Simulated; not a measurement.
# YCo4, PBE: a self-consistent calculation at fixed positions

Program: an electronic-structure code (development build), plane waves with its own PAW datasets. The cell is a crystal's, with a point defect. It was generated, and needn't be a real material.

## Input

Lengths are in Å, energies in eV and positions fractional. Keys for the starting density, mixing and convergence are left out.

```yaml
crystal:
  lattice:
    - [2.425133, 4.198523, -0.010784]
    - [-2.445922, 4.210525, -0.002487]
    - [-0.006721, -0.006207, 3.939552]
  atoms:
    - { symbol: "Y", position: [0.016095, 0.950783, 0.018324] }
    - { symbol: Co, position: [0.47271, 0.528974, 0.506018] }
    - { symbol: Co, position: [0.478732, 0.034851, 0.491835] }
    - { symbol: Co, position: [0.997514, 0.500716, 0.456945] }
    - { symbol: Co, position: [0.308543, 0.351134, 0.012165] }
kpoints:
  mp_grid: { grid: [4, 4, 5], shift: [0.0, 0.5, 0.5] }
magnetization:
  spin_polarized: false
scf:
  occupations: { method: fermi_dirac }
  lower_state_search: "off"
hamiltonian:
  pseudopotentials: { kind: paw }
  xc: pbe
basis:
  ecutwfc: 420
```

## Result

- Free energy: -24352.0372 eV per cell, -4870.4074 eV per atom (its zero depends on the PAW datasets)
- Energy extrapolated to zero smearing: -24351.8859 eV per cell
- Valence electrons: 79
- k-points at the start of the run: 40
- Spin: not polarised

Electrons near each atom are the smooth valence density's integral over a sphere (radii in Å: Y 1.40, Co 1.39). The spheres may overlap, only waves up to 11 Å⁻¹ are summed, and the values aren't ionic charges.

| Atom | Electrons |
|---|---|
| Y 1 | 8.95 |
| Co 2 | 16.78 |
| Co 3 | 16.82 |
| Co 4 | 16.89 |
| Co 5 | 17.10 |

Long-wave Fourier components of the smooth valence density, as its integral over the cell times exp(-iG·r), in electrons:

| h k l | d, Å | Re | Im |
|---|---|---|---|
| 0 1 0 | 4.224 | -16.3 | -9.85 |
| 1 0 0 | 4.206 | -12.1 | -18.4 |
| 1 1 0 | 4.205 | -15.1 | 14.6 |
| 0 0 1 | 3.939 | -20.9 | -5.87 |
| 0 1 1 | 2.883 | 8.53 | -5.70 |
| 1 0 -1 | 2.882 | 13.8 | -5.00 |
| 1 1 -1 | 2.879 | 9.06 | 6.20 |
| 0 1 -1 | 2.879 | 10.1 | -10.2 |
| 1 1 1 | 2.870 | 10.9 | 14.9 |
| 1 0 1 | 2.869 | 12.0 | -11.7 |
| 1 -1 0 | 2.436 | 3.21 | 1.15 |
| 1 2 0 | 2.435 | 4.10 | 6.72 |
| 2 1 0 | 2.424 | 3.85 | 1.11 |
| 0 2 0 | 2.112 | 27.9 | 3.34 |

This state isn't known to be the ground state.
